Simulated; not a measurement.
# Ge8Li4Ca4, PBE: a self-consistent calculation at fixed positions

Program: an electronic-structure code (development build), plane waves with its own PAW datasets. The cell is strained, with displaced atoms. It was generated, and needn't be a real material.

## Input

Lengths are in Å, energies in eV and positions fractional. Keys for the starting density, mixing and convergence are left out.

```yaml
crystal:
  lattice:
    - [8.141689, -0.009507, 0.093117]
    - [-0.00463, 3.925161, -0.011094]
    - [0.124272, -0.030403, 10.725897]
  atoms:
    - { symbol: Ge, position: [0.672047, 0.263912, 0.683482] }
    - { symbol: Ge, position: [0.846129, 0.779858, 0.186622] }
    - { symbol: Ge, position: [0.149952, 0.210851, 0.814691] }
    - { symbol: Ge, position: [0.370602, 0.773147, 0.3409] }
    - { symbol: Li, position: [0.00892, 0.213697, 0.613432] }
    - { symbol: Li, position: [0.506481, 0.785843, 0.091468] }
    - { symbol: Li, position: [0.478969, 0.218162, 0.890069] }
    - { symbol: Li, position: [0.008966, 0.788275, 0.37356] }
    - { symbol: Ge, position: [0.227371, 0.258744, 0.441143] }
    - { symbol: Ge, position: [0.271505, 0.726261, 0.955479] }
    - { symbol: Ge, position: [0.727099, 0.196182, 0.079908] }
    - { symbol: Ge, position: [0.784975, 0.676617, 0.545524] }
    - { symbol: Ca, position: [0.15808, 0.280209, 0.139899] }
    - { symbol: Ca, position: [0.35647, 0.77999, 0.628672] }
    - { symbol: Ca, position: [0.616774, 0.24951, 0.371633] }
    - { symbol: Ca, position: [0.881218, 0.735708, 0.83736] }
kpoints:
  mp_grid: { grid: [3, 5, 2], shift: [0.0, 0.0, 0.5] }
magnetization:
  spin_polarized: false
scf:
  occupations: { method: fermi_dirac }
  lower_state_search: "off"
hamiltonian:
  pseudopotentials: { kind: paw }
  xc: pbe
basis:
  ecutwfc: 420
```

## Result

- Free energy: -42452.3056 eV per cell, -2653.2691 eV per atom (its zero depends on the PAW datasets)
- Energy extrapolated to zero smearing: -42452.2186 eV per cell
- Valence electrons: 164
- k-points at the start of the run: 15
- Spin: not polarised

Electrons near each atom are the smooth valence density's integral over a sphere (radii in Å: Ge 1.40, Li 1.40, Ca 1.40). The spheres may overlap, only waves up to 11 Å⁻¹ are summed, and the values aren't ionic charges.

| Atom | Electrons |
|---|---|
| Ge 1 | 12.93 |
| Ge 2 | 13.02 |
| Ge 3 | 12.91 |
| Ge 4 | 13.03 |
| Li 5 | 2.86 |
| Li 6 | 2.84 |
| Li 7 | 2.73 |
| Li 8 | 2.83 |
| Ge 9 | 13.03 |
| Ge 10 | 12.97 |
| Ge 11 | 13.01 |
| Ge 12 | 12.94 |
| Ca 13 | 8.43 |
| Ca 14 | 8.45 |
| Ca 15 | 8.51 |
| Ca 16 | 8.44 |

Long-wave Fourier components of the smooth valence density, as its integral over the cell times exp(-iG·r), in electrons:

| h k l | d, Å | Re | Im |
|---|---|---|---|
| 0 0 1 | 10.724 | -4.62 | -2.01 |
| 1 0 0 | 8.140 | 0.31 | -0.99 |
| 1 0 1 | 6.557 | 13.0 | 3.11 |
| 1 0 -1 | 6.413 | 10.3 | -6.44 |
| 0 0 2 | 5.362 | 2.03 | -0.51 |
| 1 0 2 | 4.526 | 33.0 | -10.2 |
| 1 0 -2 | 4.431 | -42.9 | -4.44 |
| 2 0 0 | 4.070 | -51.2 | 3.44 |
| 0 1 0 | 3.925 | 3.24 | -0.65 |
| 2 0 1 | 3.835 | 10.6 | -4.13 |
| 2 0 -1 | 3.776 | -11.9 | -3.02 |
| 0 1 -1 | 3.693 | -3.16 | 3.95 |
| 0 1 1 | 3.679 | 15.5 | -3.27 |
| 0 0 3 | 3.575 | -4.17 | -11.3 |

This state isn't known to be the ground state.
